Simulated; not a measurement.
# As4Mn2, r2SCAN +U: a self-consistent calculation at fixed positions

Program: an electronic-structure code (development build), plane waves with its own PAW datasets. The cell is a known structure type with other elements put in, at an estimated volume. It was generated, and needn't be a real material.

## Input

Lengths are in Å, energies in eV and positions fractional. Keys for the starting density, mixing and convergence are left out.

```yaml
crystal:
  lattice:
    - [3.726167, 0.0, 0.0]
    - [0.0, 3.726167, 0.0]
    - [0.0, 0.0, 7.631693]
  atoms:
    - { symbol: As, position: [0.0, 0.5, 0.33] }
    - { symbol: As, position: [0.5, 0.0, 0.67] }
    - { symbol: As, position: [0.0, 0.0, 0.0] }
    - { symbol: As, position: [0.5, 0.5, 0.0] }
    - { symbol: Mn, position: [0.0, 0.5, 0.735] }
    - { symbol: Mn, position: [0.5, 0.0, 0.265] }
kpoints:
  mp_grid: { grid: [5, 5, 3], shift: [0.5, 0.5, 0.5] }
magnetization:
  spin_polarized: false
scf:
  occupations: { method: fermi_dirac, width: 0.0127 }
  lower_state_search: "off"
hamiltonian:
  pseudopotentials: { kind: paw }
  xc: r2scan
  hubbard: { projectors: atomic, sites: [{ species: Mn, l: d, u_eff: 1.12 }] }
basis:
  ecutwfc: 500
```

## Result

- Free energy: -27258.9167 eV per cell, -4543.1528 eV per atom (its zero depends on the PAW datasets)
- Energy extrapolated to zero smearing: -27258.9144 eV per cell
- Valence electrons: 90
- k-points at the start of the run: 12
- Spin: not polarised

Electrons near each atom are the smooth valence density's integral over a sphere (radii in Å: As 1.40, Mn 1.40). The spheres may overlap, only waves up to 11 Å⁻¹ are summed, and the values aren't ionic charges.

| Atom | Electrons |
|---|---|
| As 1 | 13.96 |
| As 2 | 13.96 |
| As 3 | 14.17 |
| As 4 | 14.17 |
| Mn 5 | 14.28 |
| Mn 6 | 14.28 |

Eigenvalues of the Hubbard occupation matrices (for one spin):

- Mn 5 3d: 0.44 0.53 0.53 0.78 0.93
- Mn 6 3d: 0.44 0.53 0.53 0.78 0.93

Long-wave Fourier components of the smooth valence density, as its integral over the cell times exp(-iG·r), in electrons:

| h k l | d, Å | Re | Im |
|---|---|---|---|
| 0 0 1 | 7.632 | 11.7 | 0.00 |
| 0 0 2 | 3.816 | -12.6 | 0.00 |
| 0 1 1 | 3.348 | 0.00 | -3.25 |
| 0 1 -1 | 3.348 | 0.00 | 3.25 |
| 1 0 1 | 3.348 | 0.00 | 3.25 |
| 1 0 -1 | 3.348 | 0.00 | -3.25 |
| 0 1 2 | 2.666 | 0.00 | -12.1 |
| 0 1 -2 | 2.666 | 0.00 | 12.1 |
| 1 0 2 | 2.666 | 0.00 | 12.1 |
| 1 0 -2 | 2.666 | 0.00 | -12.1 |
| 1 1 0 | 2.635 | -18.9 | 0.00 |
| 1 -1 0 | 2.635 | -18.9 | 0.00 |
| 0 0 3 | 2.544 | 40.6 | 0.00 |
| 1 1 1 | 2.490 | 27.5 | 0.00 |

This state isn't known to be the ground state.
